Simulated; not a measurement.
# Pb2Ag2Br2O4, r2SCAN: a self-consistent calculation at fixed positions

Program: an electronic-structure code (development build), plane waves with its own PAW datasets. The cell is a slab in vacuum. It was generated, and needn't be a real material.

## Input

Lengths are in Å, energies in eV and positions fractional. Keys for the starting density, mixing and convergence are left out.

```yaml
crystal:
  lattice:
    - [5.5506, 0.0, 0.0]
    - [-0.127274, 6.621787, 0.0]
    - [0.0, 0.0, 21.45668344]
  atoms:
    - { symbol: Pb, position: [0.735478, 0.68945, 0.42851603] }
    - { symbol: Pb, position: [0.257619, 0.07345, 0.48515721] }
    - { symbol: Ag, position: [0.720832, 0.855025, 0.60385304] }
    - { symbol: Ag, position: [0.248532, 0.553643, 0.55183228] }
    - { symbol: Br, position: [0.742549, 0.292215, 0.50909725] }
    - { symbol: Br, position: [0.236871, 0.462745, 0.39614696] }
    - { symbol: O, position: [0.987636, 0.795117, 0.51652925] }
    - { symbol: O, position: [0.50288, 0.974857, 0.40279897] }
    - { symbol: O, position: [0.984505, 0.979924, 0.39799497] }
    - { symbol: O, position: [0.482728, 0.785676, 0.51522708] }
kpoints:
  mp_grid: { grid: [3, 3, 1], shift: [0.5, 0.0, 0.0] }
magnetization:
  spin_polarized: false
scf:
  occupations: { method: gaussian, width: 0.1537 }
  lower_state_search: "off"
hamiltonian:
  pseudopotentials: { kind: paw }
  xc: r2scan
efield:
  axis: 3
  dipole_correction: true
  amplitude: -0.274
basis:
  ecutwfc: 500
```

## Result

- Free energy: -46897.3705 eV per cell, -4689.7371 eV per atom (its zero depends on the PAW datasets)
- Energy extrapolated to zero smearing: -46897.3014 eV per cell
- Valence electrons: 104
- k-points at the start of the run: 5
- Spin: not polarised

Electrons near each atom are the smooth valence density's integral over a sphere (radii in Å: Pb 1.40, Ag 1.40, Br 1.40, O 0.95). The spheres may overlap, only waves up to 11 Å⁻¹ are summed, and the values aren't ionic charges.

| Atom | Electrons |
|---|---|
| Pb 1 | 11.72 |
| Pb 2 | 11.79 |
| Ag 3 | 17.79 |
| Ag 4 | 17.85 |
| Br 5 | 6.00 |
| Br 6 | 5.94 |
| O 7 | 5.46 |
| O 8 | 5.34 |
| O 9 | 5.29 |
| O 10 | 5.52 |

Long-wave Fourier components of the smooth valence density, as its integral over the cell times exp(-iG·r), in electrons:

| h k l | d, Å | Re | Im |
|---|---|---|---|
| 0 0 1 | 21.457 | -92.8 | 0.49 |
| 0 0 2 | 10.728 | 64.0 | -1.63 |
| 0 0 3 | 7.152 | -28.9 | 3.60 |
| 0 1 0 | 6.622 | 7.56 | 30.6 |
| 0 1 1 | 6.327 | -12.1 | -27.3 |
| 0 1 -1 | 6.327 | 0.90 | -25.3 |
| 0 1 2 | 5.635 | 11.0 | 18.4 |
| 0 1 -2 | 5.635 | -9.39 | 11.7 |
| 1 0 0 | 5.550 | -4.22 | 0.15 |
| 1 0 1 | 5.373 | -0.41 | 0.70 |
| 1 0 -1 | 5.373 | 7.73 | 3.99 |
| 0 0 4 | 5.364 | 0.06 | -6.03 |
| 1 0 2 | 4.929 | 2.02 | -6.32 |
| 1 0 -2 | 4.929 | -6.38 | -10.9 |

This state isn't known to be the ground state.
